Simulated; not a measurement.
# As2S2H2, r2SCAN: a self-consistent calculation at fixed positions

Program: an electronic-structure code (development build), plane waves with its own PAW datasets. The cell is a known structure type with other elements put in, at an estimated volume. It was generated, and needn't be a real material.

## Input

Lengths are in Å, energies in eV and positions fractional. Keys for the starting density, mixing and convergence are left out.

```yaml
crystal:
  lattice:
    - [3.494865, 0.0, 0.0]
    - [0.0, 3.494865, 0.0]
    - [0.0, 0.0, 7.348785]
  atoms:
    - { symbol: As, position: [0.0, 0.0, 0.0] }
    - { symbol: As, position: [0.5, 0.5, 0.0] }
    - { symbol: S, position: [0.5, 0.0, 0.6315] }
    - { symbol: S, position: [0.0, 0.5, 0.3685] }
    - { symbol: H, position: [0.5, 0.0, 0.2696] }
    - { symbol: H, position: [0.0, 0.5, 0.7304] }
kpoints:
  mp_grid: { grid: [5, 5, 3], shift: [0.0, 0.0, 0.5] }
magnetization:
  spin_polarized: false
scf:
  occupations: { method: fermi_dirac, width: 0.0558 }
  lower_state_search: "off"
hamiltonian:
  pseudopotentials: { kind: paw }
  xc: r2scan
basis:
  ecutwfc: 500
```

## Result

- Free energy: -11564.4343 eV per cell, -1927.4057 eV per atom (its zero depends on the PAW datasets)
- Energy extrapolated to zero smearing: -11564.4110 eV per cell
- Valence electrons: 44
- k-points at the start of the run: 12
- Spin: not polarised

Electrons near each atom are the smooth valence density's integral over a sphere (radii in Å: As 1.40, S 1.32, H 0.66). The spheres may overlap, only waves up to 11 Å⁻¹ are summed, and the values aren't ionic charges.

| Atom | Electrons |
|---|---|
| As 1 | 14.11 |
| As 2 | 14.11 |
| S 3 | 4.85 |
| S 4 | 4.85 |
| H 5 | 0.42 |
| H 6 | 0.42 |

Long-wave Fourier components of the smooth valence density, as its integral over the cell times exp(-iG·r), in electrons:

| h k l | d, Å | Re | Im |
|---|---|---|---|
| 0 0 1 | 7.349 | 20.2 | 0.00 |
| 0 0 2 | 3.674 | 20.4 | 0.00 |
| 0 1 1 | 3.156 | 0.00 | 2.84 |
| 0 1 -1 | 3.156 | 0.00 | -2.84 |
| 1 0 1 | 3.156 | 0.00 | -2.84 |
| 1 0 -1 | 3.156 | 0.00 | 2.84 |
| 0 1 2 | 2.532 | 0.00 | -3.25 |
| 0 1 -2 | 2.532 | 0.00 | 3.25 |
| 1 0 2 | 2.532 | 0.00 | 3.25 |
| 1 0 -2 | 2.532 | 0.00 | -3.25 |
| 1 1 0 | 2.471 | 13.1 | 0.00 |
| 1 -1 0 | 2.471 | 13.1 | 0.00 |
| 0 0 3 | 2.450 | 20.2 | 0.00 |
| 1 1 1 | 2.342 | 18.5 | 0.00 |

This state isn't known to be the ground state.
